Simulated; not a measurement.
# SnSrLi2S4RbO8AuSe2, PBE: a self-consistent calculation at fixed positions

Program: an electronic-structure code (development build), plane waves with its own PAW datasets. The cell is a stack of two films. It was generated, and needn't be a real material.

## Input

Lengths are in Å, energies in eV and positions fractional. Keys for the starting density, mixing and convergence are left out.

```yaml
crystal:
  lattice:
    - [6.133598, 0.137964, -0.069977]
    - [-2.923869, -6.220969, 0.059966]
    - [-0.120051, -0.04751, 10.678886]
  atoms:
    - { symbol: Sn, position: [0.608578, 0.019706, 0.14519] }
    - { symbol: Sr, position: [0.326247, 0.299634, 0.359525] }
    - { symbol: Li, position: [0.965297, 0.647889, 0.252117] }
    - { symbol: Li, position: [0.235276, 0.323517, 0.030058] }
    - { symbol: S, position: [0.996138, 0.002031, 0.156949] }
    - { symbol: S, position: [0.618404, 0.370076, 0.11755] }
    - { symbol: S, position: [0.856065, 0.361127, 0.433382] }
    - { symbol: S, position: [0.389852, 0.825378, 0.318754] }
    - { symbol: Rb, position: [0.986261, 0.812006, 0.695654] }
    - { symbol: O, position: [0.244194, 0.197717, 0.778799] }
    - { symbol: O, position: [0.691841, 0.405367, 0.606211] }
    - { symbol: Au, position: [0.745413, 0.233754, 0.934911] }
    - { symbol: O, position: [0.251505, 0.519436, 0.628186] }
    - { symbol: O, position: [0.948502, 0.163121, 0.514868] }
    - { symbol: O, position: [0.67543, 0.066718, 0.763575] }
    - { symbol: O, position: [0.058468, 0.45961, 0.861549] }
    - { symbol: Se, position: [0.280862, 0.41595, 0.788064] }
    - { symbol: Se, position: [0.668674, 0.1822, 0.599499] }
    - { symbol: O, position: [0.509198, 0.562452, 0.854208] }
    - { symbol: O, position: [0.432651, 0.016657, 0.517065] }
kpoints:
  mp_grid: { grid: [4, 3, 2], shift: [0.5, 0.0, 0.0] }
magnetization:
  spin_polarized: false
scf:
  occupations: { method: fermi_dirac }
  lower_state_search: "off"
hamiltonian:
  pseudopotentials: { kind: paw }
  xc: pbe
basis:
  ecutwfc: 420
```

## Result

- Free energy: -45467.7047 eV per cell, -2273.3852 eV per atom (its zero depends on the PAW datasets)
- Energy extrapolated to zero smearing: -45467.6214 eV per cell
- Valence electrons: 162
- k-points at the start of the run: 12
- Spin: not polarised

Electrons near each atom are the smooth valence density's integral over a sphere (radii in Å: Sn 1.40, Sr 1.40, Li 1.40, S 1.32, Rb 1.40, O 0.95, Au 1.40, Se 1.40). The spheres may overlap, only waves up to 11 Å⁻¹ are summed, and the values aren't ionic charges.

| Atom | Electrons |
|---|---|
| Sn 1 | 12.41 |
| Sr 2 | 7.94 |
| Li 3 | 2.66 |
| Li 4 | 2.70 |
| S 5 | 5.32 |
| S 6 | 5.41 |
| S 7 | 5.56 |
| S 8 | 5.27 |
| Rb 9 | 7.47 |
| O 10 | 6.21 |
| O 11 | 6.05 |
| Au 12 | 17.97 |
| O 13 | 5.52 |
| O 14 | 5.52 |
| O 15 | 5.53 |
| O 16 | 5.77 |
| Se 17 | 19.40 |
| Se 18 | 17.90 |
| O 19 | 6.03 |
| O 20 | 5.76 |

Long-wave Fourier components of the smooth valence density, as its integral over the cell times exp(-iG·r), in electrons:

| h k l | d, Å | Re | Im |
|---|---|---|---|
| 0 0 1 | 10.677 | -1.58 | 32.2 |
| 0 1 0 | 6.154 | 0.20 | -56.6 |
| 1 0 0 | 5.492 | -16.8 | 14.7 |
| 1 -1 0 | 5.488 | -26.9 | 15.0 |
| 0 1 1 | 5.351 | 13.9 | -22.1 |
| 0 0 2 | 5.338 | -9.10 | -5.31 |
| 0 1 -1 | 5.312 | -21.8 | 19.1 |
| 1 -1 -1 | 4.929 | 13.6 | 6.90 |
| 1 0 -1 | 4.917 | -4.26 | 3.85 |
| 1 0 1 | 4.851 | 2.92 | 9.59 |
| 1 -1 1 | 4.834 | -6.56 | 10.6 |
| 0 1 2 | 4.049 | 11.5 | -40.3 |
| 0 1 -2 | 4.016 | 2.06 | 5.37 |
| 1 -1 -2 | 3.873 | -14.1 | -16.8 |

This state isn't known to be the ground state.
